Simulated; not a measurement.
# Yb2Au2P6, r2SCAN: a self-consistent calculation at fixed positions

Program: an electronic-structure code (development build), plane waves with its own PAW datasets. The cell is a known structure type with other elements put in, then strained and with its atoms displaced. It was generated, and needn't be a real material.

## Input

Lengths are in Å, energies in eV and positions fractional. Keys for the starting density, mixing and convergence are left out.

```yaml
crystal:
  lattice:
    - [-0.029414, 4.411754, -0.071416]
    - [6.14123, -2.247182, -0.00082]
    - [3.150314, 0.112511, -7.947229]
  atoms:
    - { symbol: Yb, position: [0.98607, 0.998945, 0.475429] }
    - { symbol: Yb, position: [0.04295, 0.041766, 0.972084] }
    - { symbol: Au, position: [0.355203, 0.734926, 0.796991] }
    - { symbol: Au, position: [0.638554, 0.178707, 0.214374] }
    - { symbol: P, position: [0.707364, 0.50684, 0.894788] }
    - { symbol: P, position: [0.22402, 0.506876, 0.118909] }
    - { symbol: P, position: [0.271125, 0.525441, 0.640993] }
    - { symbol: P, position: [0.772781, 0.487722, 0.363922] }
    - { symbol: P, position: [0.396518, 0.780191, 0.28072] }
    - { symbol: P, position: [0.61008, 0.229008, 0.70287] }
kpoints:
  mp_grid: { grid: [5, 3, 3], shift: [0.0, 0.0, 0.0] }
magnetization:
  spin_polarized: false
scf:
  occupations: { method: fermi_dirac }
hamiltonian:
  pseudopotentials: { kind: paw }
  xc: r2scan
basis:
  ecutwfc: 500
```

## Result

- Free energy: -58492.7074 eV per cell, -5849.2707 eV per atom (its zero depends on the PAW datasets)
- Energy extrapolated to zero smearing: -58492.5764 eV per cell
- Valence electrons: 116
- k-points at the start of the run: 23
- Spin: not polarised

Electrons near each atom are the smooth valence density's integral over a sphere (radii in Å: Yb 1.40, Au 1.40, P 1.39). The spheres may overlap, only waves up to 11 Å⁻¹ are summed, and the values aren't ionic charges.

| Atom | Electrons |
|---|---|
| Yb 1 | 21.91 |
| Yb 2 | 21.91 |
| Au 3 | 18.14 |
| Au 4 | 18.06 |
| P 5 | 4.32 |
| P 6 | 4.31 |
| P 7 | 4.55 |
| P 8 | 4.14 |
| P 9 | 4.49 |
| P 10 | 4.22 |

Long-wave Fourier components of the smooth valence density, as its integral over the cell times exp(-iG·r), in electrons:

| h k l | d, Å | Re | Im |
|---|---|---|---|
| 0 0 1 | 7.925 | 7.86 | -0.17 |
| 0 1 1 | 5.747 | -23.4 | -11.8 |
| 0 1 0 | 5.681 | 33.2 | -3.23 |
| 1 -1 0 | 4.146 | 8.69 | 7.87 |
| 1 0 0 | 4.077 | 14.2 | -3.73 |
| 0 1 2 | 4.035 | 16.0 | 3.71 |
| 0 1 -1 | 3.967 | 19.8 | 3.69 |
| 0 0 2 | 3.962 | 5.92 | 13.4 |
| 1 0 1 | 3.896 | 15.3 | -7.82 |
| 1 -1 -1 | 3.844 | 5.18 | -4.72 |
| 1 -1 1 | 3.524 | -13.3 | 5.17 |
| 1 0 -1 | 3.404 | -22.5 | -6.90 |
| 1 0 2 | 3.110 | 50.9 | 7.15 |
| 0 2 1 | 3.063 | -9.81 | -15.4 |

This state isn't known to be the ground state.
